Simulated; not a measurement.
# ErO4Bi2Cl2, a composed functional: a self-consistent calculation at fixed positions

Program: an electronic-structure code (development build), plane waves with its own PAW datasets. The cell is a crystal's, with a point defect. It was generated, and needn't be a real material.

## Input

Lengths are in Å, energies in eV and positions fractional. Keys for the starting density, mixing and convergence are left out.

```yaml
crystal:
  lattice:
    - [4.081266, -0.019341, 0.090533]
    - [-0.019341, 4.307765, 0.016834]
    - [0.209216, 0.038903, 9.714871]
  atoms:
    - { symbol: Er, position: [0.00979, 0.010673, 0.998346] }
    - { symbol: O, position: [0.501806, 0.999177, 0.850977] }
    - { symbol: O, position: [0.001571, 0.504326, 0.848107] }
    - { symbol: O, position: [0.496945, 0.997811, 0.149955] }
    - { symbol: O, position: [0.005249, 0.508565, 0.149513] }
    - { symbol: Bi, position: [0.495565, 0.502474, 0.716283] }
    - { symbol: Bi, position: [0.501134, 0.509463, 0.282154] }
    - { symbol: Cl, position: [0.99475, 0.995683, 0.497379] }
    - { symbol: Cl, position: [0.818943, 0.002906, 0.710028] }
kpoints:
  mp_grid: { grid: [5, 4, 2], shift: [0.5, 0.5, 0.5] }
magnetization:
  spin_polarized: false
scf:
  occupations: { method: fermi_dirac, width: 0.1044 }
  lower_state_search: "off"
hamiltonian:
  pseudopotentials: { kind: paw }
  xc: { exchange: { rpw86: 0.18, b88: 0.82 }, correlation: pbesol }
basis:
  ecutwfc: 420
```

## Result

- Free energy: -41526.7975 eV per cell, -4614.0886 eV per atom (its zero depends on the PAW datasets)
- Energy extrapolated to zero smearing: -41526.4744 eV per cell
- Valence electrons: 90
- k-points at the start of the run: 20
- Spin: not polarised

Electrons near each atom are the smooth valence density's integral over a sphere (radii in Å: Er 1.40, O 0.95, Bi 1.40, Cl 1.28). The spheres may overlap, only waves up to 11 Å⁻¹ are summed, and the values aren't ionic charges.

| Atom | Electrons |
|---|---|
| Er 1 | 19.80 |
| O 2 | 5.64 |
| O 3 | 5.56 |
| O 4 | 5.52 |
| O 5 | 5.52 |
| Bi 6 | 12.70 |
| Bi 7 | 12.49 |
| Cl 8 | 6.26 |
| Cl 9 | 6.62 |

Long-wave Fourier components of the smooth valence density, as its integral over the cell times exp(-iG·r), in electrons:

| h k l | d, Å | Re | Im |
|---|---|---|---|
| 0 0 1 | 9.708 | 20.9 | 6.32 |
| 0 0 2 | 4.854 | -8.33 | -2.31 |
| 0 1 0 | 4.308 | 6.30 | 0.19 |
| 1 0 0 | 4.078 | 3.67 | 2.88 |
| 0 1 1 | 3.949 | 15.7 | 3.24 |
| 0 1 -1 | 3.925 | 14.4 | -5.36 |
| 1 0 1 | 3.820 | 11.7 | -0.26 |
| 1 0 -1 | 3.703 | 19.0 | -4.23 |
| 0 0 3 | 3.236 | 5.72 | -2.45 |
| 0 1 2 | 3.235 | 31.3 | -2.83 |
| 0 1 -2 | 3.209 | 31.1 | -0.30 |
| 1 0 2 | 3.192 | 33.8 | -3.64 |
| 1 0 -2 | 3.057 | 30.1 | -3.21 |
| 1 -1 0 | 2.976 | 16.9 | 3.80 |

This state isn't known to be the ground state.
